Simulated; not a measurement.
# MoO6PdSr2, a composed functional +U: a self-consistent calculation at fixed positions

Program: an electronic-structure code (development build), plane waves with its own PAW datasets. The cell is disordered. It was generated, and needn't be a real material.

## Input

Lengths are in Å, energies in eV and positions fractional. Keys for the starting density, mixing and convergence are left out.

```yaml
crystal:
  lattice:
    - [5.14969, -0.536616, 0.537925]
    - [0.128284, 4.705356, 0.43827]
    - [-0.644282, 0.593939, 5.787593]
  atoms:
    - { symbol: Mo, position: [0.638234, 0.124106, 0.224676] }
    - { symbol: O, position: [0.883243, 0.837826, 0.516629] }
    - { symbol: O, position: [0.734081, 0.28623, 0.841777] }
    - { symbol: O, position: [0.392077, 0.337485, 0.828693] }
    - { symbol: O, position: [0.775637, 0.667899, 0.280872] }
    - { symbol: O, position: [0.470065, 0.586692, 0.05575] }
    - { symbol: O, position: [0.593705, 0.242101, 0.581334] }
    - { symbol: Pd, position: [0.484115, 0.775565, 0.636453] }
    - { symbol: Sr, position: [0.15625, 0.363671, 0.404386] }
    - { symbol: Sr, position: [0.069422, 0.90802, 0.944013] }
kpoints:
  mp_grid: { grid: [4, 4, 3], shift: [0.0, 0.5, 0.0] }
magnetization:
  spin_polarized: false
scf:
  occupations: { method: fermi_dirac }
  lower_state_search: "off"
hamiltonian:
  pseudopotentials: { kind: paw }
  xc: { exchange: r2scan, correlation: pbe }
  hubbard:
    projectors: all-electron-ortho-atomic
    sites:
      - { species: Mo, l: d, u_eff: 3.59 }
      - { species: Pd, l: d, u_eff: 3.77 }
basis:
  ecutwfc: 500
```

## Result

- Free energy: -22455.0790 eV per cell, -2245.5079 eV per atom (its zero depends on the PAW datasets)
- Energy extrapolated to zero smearing: -22454.9710 eV per cell
- Valence electrons: 88
- k-points at the start of the run: 24
- Spin: not polarised

Electrons near each atom are the smooth valence density's integral over a sphere (radii in Å: Mo 1.40, O 0.95, Pd 1.40, Sr 1.40). The spheres may overlap, only waves up to 11 Å⁻¹ are summed, and the values aren't ionic charges.

| Atom | Electrons |
|---|---|
| Mo 1 | 12.29 |
| O 2 | 5.52 |
| O 3 | 5.50 |
| O 4 | 5.48 |
| O 5 | 5.50 |
| O 6 | 5.47 |
| O 7 | 5.54 |
| Pd 8 | 17.33 |
| Sr 9 | 8.10 |
| Sr 10 | 8.08 |

Eigenvalues of the Hubbard occupation matrices (for one spin):

- Mo 1 4d: 0.15 0.26 0.28 0.82 0.89
- Pd 8 4d: 0.77 0.92 0.97 0.98 0.99

Long-wave Fourier components of the smooth valence density, as its integral over the cell times exp(-iG·r), in electrons:

| h k l | d, Å | Re | Im |
|---|---|---|---|
| 0 0 1 | 5.747 | -8.30 | 4.32 |
| 1 0 0 | 5.194 | -21.6 | 10.8 |
| 0 1 0 | 4.632 | 3.06 | 2.84 |
| 0 1 1 | 3.994 | -6.40 | -6.11 |
| 1 0 -1 | 3.863 | -4.27 | 6.26 |
| 1 0 1 | 3.845 | 11.0 | -11.3 |
| 1 -1 0 | 3.573 | 1.17 | 6.01 |
| 1 1 0 | 3.352 | 5.54 | 6.42 |
| 0 1 -1 | 3.314 | 3.42 | -5.91 |
| 1 -1 -1 | 3.260 | 3.81 | -9.63 |
| 1 1 1 | 3.080 | 23.7 | 12.0 |
| 0 0 2 | 2.874 | -1.93 | -4.68 |
| 1 -1 1 | 2.850 | 0.80 | -7.72 |
| 1 1 -1 | 2.740 | 4.96 | -7.16 |

This state isn't known to be the ground state.
